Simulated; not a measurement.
# CsTa3O10Ca2, r2SCAN: a self-consistent calculation at fixed positions

Program: an electronic-structure code (development build), plane waves with its own PAW datasets. The cell matches entry 1522043 of the Crystallography Open Database, at 1.000 times its volume per atom.

## Input

Lengths are in Å, energies in eV and positions fractional. Keys for the starting density, mixing and convergence are left out.

```yaml
crystal:
  lattice:
    - [3.8659, 0.0, 0.0]
    - [0.0, 3.8659, 0.0]
    - [0.0, 0.0, 15.2538]
  atoms:
    - { symbol: Cs, position: [0.5, 0.5, 0.5] }
    - { symbol: Ta, position: [0.0, 0.0, 0.0] }
    - { symbol: Ta, position: [0.0, 0.0, 0.2788] }
    - { symbol: Ta, position: [0.0, 0.0, 0.7212] }
    - { symbol: O, position: [0.0, 0.5, 0.255] }
    - { symbol: O, position: [0.5, 0.0, 0.255] }
    - { symbol: O, position: [0.0, 0.5, 0.745] }
    - { symbol: O, position: [0.5, 0.0, 0.745] }
    - { symbol: O, position: [0.0, 0.0, 0.125] }
    - { symbol: O, position: [0.0, 0.0, 0.875] }
    - { symbol: O, position: [0.0, 0.0, 0.391] }
    - { symbol: O, position: [0.0, 0.0, 0.609] }
    - { symbol: Ca, position: [0.5, 0.5, 0.146] }
    - { symbol: Ca, position: [0.5, 0.5, 0.854] }
    - { symbol: O, position: [0.0, 0.5, 0.0] }
    - { symbol: O, position: [0.5, 0.0, 0.0] }
kpoints:
  mp_grid: { grid: [5, 5, 2], shift: [0.5, 0.5, 0.5] }
magnetization:
  spin_polarized: false
scf:
  occupations: { method: fermi_dirac, width: 0.01 }
  lower_state_search: "off"
hamiltonian:
  pseudopotentials: { kind: paw }
  xc: r2scan
basis:
  ecutwfc: 500
```

## Result

- Free energy: -44871.9633 eV per cell, -2804.4977 eV per atom (its zero depends on the PAW datasets)
- Energy extrapolated to zero smearing: -44871.9633 eV per cell
- Valence electrons: 128
- k-points at the start of the run: 6
- Spin: not polarised

Electrons near each atom are the smooth valence density's integral over a sphere (radii in Å: Cs 1.40, Ta 1.40, O 0.95, Ca 1.40). The spheres may overlap, only waves up to 11 Å⁻¹ are summed, and the values aren't ionic charges.

| Atom | Electrons |
|---|---|
| Cs 1 | 6.69 |
| Ta 2 | 12.45 |
| Ta 3 | 12.43 |
| Ta 4 | 12.43 |
| O 5 | 5.87 |
| O 6 | 5.87 |
| O 7 | 5.87 |
| O 8 | 5.87 |
| O 9 | 5.81 |
| O 10 | 5.81 |
| O 11 | 5.85 |
| O 12 | 5.85 |
| Ca 13 | 8.35 |
| Ca 14 | 8.35 |
| O 15 | 5.89 |
| O 16 | 5.89 |

Long-wave Fourier components of the smooth valence density, as its integral over the cell times exp(-iG·r), in electrons:

| h k l | d, Å | Re | Im |
|---|---|---|---|
| 0 0 1 | 15.254 | 21.6 | 0.00 |
| 0 0 2 | 7.627 | -16.3 | 0.00 |
| 0 0 3 | 5.085 | 10.0 | 0.00 |
| 0 1 0 | 3.866 | 27.3 | 0.00 |
| 1 0 0 | 3.866 | 27.3 | 0.00 |
| 0 0 4 | 3.813 | 23.9 | 0.00 |
| 0 1 1 | 3.747 | 0.75 | 0.00 |
| 0 1 -1 | 3.747 | 0.75 | 0.00 |
| 1 0 1 | 3.747 | 0.75 | 0.00 |
| 1 0 -1 | 3.747 | 0.75 | 0.00 |
| 0 1 2 | 3.448 | -4.99 | 0.00 |
| 0 1 -2 | 3.448 | -4.99 | 0.00 |
| 1 0 2 | 3.448 | -4.99 | 0.00 |
| 1 0 -2 | 3.448 | -4.99 | 0.00 |

This state isn't known to be the ground state.
